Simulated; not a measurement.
# Re4Br8, a composed functional: a self-consistent calculation at fixed positions

Program: an electronic-structure code (development build), plane waves with its own PAW datasets. The cell is a known structure type with other elements put in, then strained and with its atoms displaced. It was generated, and needn't be a real material.

## Input

Lengths are in Å, energies in eV and positions fractional. Keys for the starting density, mixing and convergence are left out.

```yaml
crystal:
  lattice:
    - [8.700605, -0.010769, -0.11308]
    - [-0.009179, 7.735243, 0.049501]
    - [-0.056946, 0.029248, 4.33037]
  atoms:
    - { symbol: Re, position: [0.081092, 0.271731, 0.242483] }
    - { symbol: Re, position: [0.911285, 0.726587, 0.714499] }
    - { symbol: Re, position: [0.587714, 0.246272, 0.7476] }
    - { symbol: Re, position: [0.428695, 0.754009, 0.243016] }
    - { symbol: Br, position: [0.081786, 0.866929, 0.234477] }
    - { symbol: Br, position: [0.920343, 0.127356, 0.735387] }
    - { symbol: Br, position: [0.567902, 0.640795, 0.722952] }
    - { symbol: Br, position: [0.43967, 0.355016, 0.225285] }
    - { symbol: Br, position: [0.822812, 0.478754, 0.174102] }
    - { symbol: Br, position: [0.172592, 0.5302, 0.732857] }
    - { symbol: Br, position: [0.352045, 0.996029, 0.717058] }
    - { symbol: Br, position: [0.669703, 0.968443, 0.249065] }
kpoints:
  mp_grid: { grid: [2, 3, 4], shift: [0.0, 0.5, 0.0] }
magnetization:
  spin_polarized: false
scf:
  occupations: { method: cold, width: 0.0113 }
  lower_state_search: "off"
hamiltonian:
  pseudopotentials: { kind: paw }
  xc: { exchange: { rpw86: 0.64, slater: 0.36 }, correlation: lyp }
basis:
  ecutwfc: 420
```

## Result

- Free energy: -65165.3789 eV per cell, -5430.4482 eV per atom (its zero depends on the PAW datasets)
- Energy extrapolated to zero smearing: -65165.3791 eV per cell
- Valence electrons: 116
- k-points at the start of the run: 14
- Spin: not polarised

Electrons near each atom are the smooth valence density's integral over a sphere (radii in Å: Re 1.40, Br 1.40). The spheres may overlap, only waves up to 11 Å⁻¹ are summed, and the values aren't ionic charges.

| Atom | Electrons |
|---|---|
| Re 1 | 13.09 |
| Re 2 | 13.11 |
| Re 3 | 13.17 |
| Re 4 | 13.25 |
| Br 5 | 5.99 |
| Br 6 | 6.00 |
| Br 7 | 6.12 |
| Br 8 | 6.06 |
| Br 9 | 5.99 |
| Br 10 | 5.98 |
| Br 11 | 6.00 |
| Br 12 | 6.01 |

Long-wave Fourier components of the smooth valence density, as its integral over the cell times exp(-iG·r), in electrons:

| h k l | d, Å | Re | Im |
|---|---|---|---|
| 1 0 0 | 8.698 | -2.06 | 2.56 |
| 0 1 0 | 7.735 | -2.35 | 1.72 |
| 1 -1 0 | 5.786 | -2.21 | 1.02 |
| 1 1 0 | 5.774 | -0.95 | -1.21 |
| 2 0 0 | 4.349 | 24.6 | -0.74 |
| 0 0 1 | 4.329 | -0.96 | 0.12 |
| 1 0 -1 | 3.917 | 12.8 | 0.14 |
| 0 2 0 | 3.867 | -26.8 | 1.15 |
| 1 0 1 | 3.836 | -13.9 | 0.20 |
| 0 1 1 | 3.799 | -2.13 | -3.34 |
| 2 -1 0 | 3.795 | 22.9 | 0.63 |
| 2 1 0 | 3.788 | -23.5 | 0.79 |
| 0 1 -1 | 3.757 | -1.46 | -2.40 |
| 1 -2 0 | 3.537 | -4.88 | 0.35 |

This state isn't known to be the ground state.
